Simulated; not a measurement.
# W2Mg2Ca2As6, a composed functional: a self-consistent calculation at fixed positions

Program: an electronic-structure code (development build), plane waves with its own PAW datasets. The cell is a stack of two films. It was generated, and needn't be a real material.

## Input

Lengths are in Å, energies in eV and positions fractional. Keys for the starting density, mixing and convergence are left out.

```yaml
crystal:
  lattice:
    - [4.642117, 0.042289, 0.04975]
    - [0.054588, 4.538919, -0.009707]
    - [0.164134, -0.033354, 15.889217]
  atoms:
    - { symbol: W, position: [0.35875, 0.520831, 0.274101] }
    - { symbol: W, position: [0.913912, 0.509641, 0.121842] }
    - { symbol: Mg, position: [0.492031, 0.014249, 0.069481] }
    - { symbol: Mg, position: [0.978126, 0.023621, 0.320418] }
    - { symbol: Ca, position: [0.156706, 0.888912, 0.63118] }
    - { symbol: Ca, position: [0.105365, 0.019111, 0.90624] }
    - { symbol: As, position: [0.056748, 0.544376, 0.503453] }
    - { symbol: As, position: [0.072856, 0.485185, 0.761748] }
    - { symbol: As, position: [0.671606, 0.075026, 0.50358] }
    - { symbol: As, position: [0.634683, 0.059211, 0.79519] }
    - { symbol: As, position: [0.655398, 0.616254, 0.623399] }
    - { symbol: As, position: [0.560933, 0.621154, 0.919719] }
kpoints:
  mp_grid: { grid: [4, 4, 2], shift: [0.5, 0.5, 0.5] }
magnetization:
  spin_polarized: false
scf:
  occupations: { method: fermi_dirac }
  lower_state_search: "off"
hamiltonian:
  pseudopotentials: { kind: paw }
  xc: { exchange: r2scan, correlation: pbesol }
basis:
  ecutwfc: 500
```

## Result

- Free energy: -57534.8381 eV per cell, -4794.5698 eV per atom (its zero depends on the PAW datasets)
- Energy extrapolated to zero smearing: -57534.6874 eV per cell
- Valence electrons: 158
- k-points at the start of the run: 16
- Spin: not polarised

Electrons near each atom are the smooth valence density's integral over a sphere (radii in Å: W 1.40, Mg 1.40, Ca 1.40, As 1.40). The spheres may overlap, only waves up to 11 Å⁻¹ are summed, and the values aren't ionic charges.

| Atom | Electrons |
|---|---|
| W 1 | 11.79 |
| W 2 | 11.75 |
| Mg 3 | 8.69 |
| Mg 4 | 8.68 |
| Ca 5 | 8.69 |
| Ca 6 | 8.46 |
| As 7 | 13.85 |
| As 8 | 13.82 |
| As 9 | 13.76 |
| As 10 | 13.80 |
| As 11 | 13.96 |
| As 12 | 13.88 |

Long-wave Fourier components of the smooth valence density, as its integral over the cell times exp(-iG·r), in electrons:

| h k l | d, Å | Re | Im |
|---|---|---|---|
| 0 0 1 | 15.886 | -7.92 | 23.5 |
| 0 0 2 | 7.943 | 1.27 | -3.24 |
| 0 0 3 | 5.295 | -16.2 | 11.1 |
| 1 0 0 | 4.641 | 2.47 | 12.5 |
| 0 1 0 | 4.538 | -11.0 | 13.0 |
| 1 0 1 | 4.480 | -23.2 | -7.48 |
| 1 0 -1 | 4.429 | -4.64 | 1.50 |
| 0 1 -1 | 4.369 | 9.25 | -3.57 |
| 0 1 1 | 4.358 | -4.82 | 0.86 |
| 1 0 2 | 4.044 | -0.30 | 9.72 |
| 0 0 4 | 3.972 | 6.49 | -21.4 |
| 1 0 -2 | 3.970 | -13.2 | 13.6 |
| 0 1 -2 | 3.948 | -1.40 | -7.72 |
| 0 1 2 | 3.933 | 16.6 | 18.9 |

This state isn't known to be the ground state.
